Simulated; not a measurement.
# Co4Cl4C3, PBEsol: a self-consistent calculation at fixed positions

Program: an electronic-structure code (development build), plane waves with its own PAW datasets. The cell is a crystal's, with a point defect. It was generated, and needn't be a real material.

## Input

Lengths are in Å, energies in eV and positions fractional. Keys for the starting density, mixing and convergence are left out.

```yaml
crystal:
  lattice:
    - [6.057201, -0.055535, 0.075452]
    - [-0.035153, 3.825259, -0.028628]
    - [0.089617, -0.053718, 7.055261]
  atoms:
    - { symbol: Co, position: [0.849133, 0.223826, 0.065593] }
    - { symbol: Co, position: [0.623215, 0.77826, 0.536472] }
    - { symbol: Co, position: [0.401245, 0.292369, 0.407669] }
    - { symbol: Co, position: [0.134676, 0.715523, 0.944361] }
    - { symbol: Cl, position: [0.93424, 0.251371, 0.684387] }
    - { symbol: Cl, position: [0.544149, 0.745676, 0.17318] }
    - { symbol: Cl, position: [0.443589, 0.266226, 0.847733] }
    - { symbol: Cl, position: [0.024233, 0.667112, 0.351329] }
    - { symbol: C, position: [0.199045, 0.166315, 0.122415] }
    - { symbol: C, position: [0.244088, 0.738909, 0.631674] }
    - { symbol: C, position: [0.739147, 0.743633, 0.887986] }
  symmetry: { detect: false, time_reversal: true }
kpoints:
  mp_grid: { grid: [3, 5, 3], shift: [0.5, 0.5, 0.5] }
magnetization:
  spin_polarized: true
scf:
  occupations: { method: fermi_dirac }
  lower_state_search: "off"
hamiltonian:
  pseudopotentials: { kind: paw }
  xc: pbesol
basis:
  ecutwfc: 420
```

## Result

- Free energy: -25338.1425 eV per cell, -2303.4675 eV per atom (its zero depends on the PAW datasets)
- Energy extrapolated to zero smearing: -25337.9689 eV per cell
- Valence electrons: 108
- k-points at the start of the run: 23
- Spin: collinear
- Total spin moment of the cell: about -0.9 μB

Electrons near each atom are the smooth valence density's integral over a sphere (radii in Å: Co 1.39, Cl 1.28, C 1.06). The spheres may overlap, only waves up to 11 Å⁻¹ are summed, and the values aren't ionic charges. The spin moments are the program's own, from other spheres that don't overlap.

| Atom | Electrons | Spin moment, μB |
|---|---|---|
| Co 1 | 16.23 | 1.59 |
| Co 2 | 16.09 | -1.92 |
| Co 3 | 16.12 | -2.01 |
| Co 4 | 16.29 | 1.49 |
| Cl 5 | 6.09 | 0.04 |
| Cl 6 | 6.17 | -0.03 |
| Cl 7 | 6.10 | 0.02 |
| Cl 8 | 6.10 | -0.04 |
| C 9 | 3.24 | -0.19 |
| C 10 | 3.12 | 0.23 |
| C 11 | 3.14 | -0.16 |

Long-wave Fourier components of the smooth valence density, as its integral over the cell times exp(-iG·r), in electrons:

| h k l | d, Å | Re | Im |
|---|---|---|---|
| 0 0 1 | 7.053 | 3.87 | -3.25 |
| 1 0 0 | 6.055 | -3.31 | 0.53 |
| 1 0 1 | 4.652 | 27.6 | 3.29 |
| 1 0 -1 | 4.539 | 27.8 | -4.66 |
| 0 1 0 | 3.825 | -3.67 | 2.63 |
| 0 0 2 | 3.526 | 29.3 | 4.00 |
| 0 1 -1 | 3.383 | 13.1 | -4.93 |
| 0 1 1 | 3.341 | -9.41 | -3.10 |
| 1 -1 0 | 3.260 | -1.90 | 5.78 |
| 1 1 0 | 3.207 | 0.93 | 7.54 |
| 1 0 2 | 3.081 | 20.2 | -1.46 |
| 2 0 0 | 3.027 | 4.23 | -1.03 |
| 1 0 -2 | 3.015 | -21.9 | 9.98 |
| 1 -1 1 | 2.989 | -26.4 | -6.22 |

This state isn't known to be the ground state.
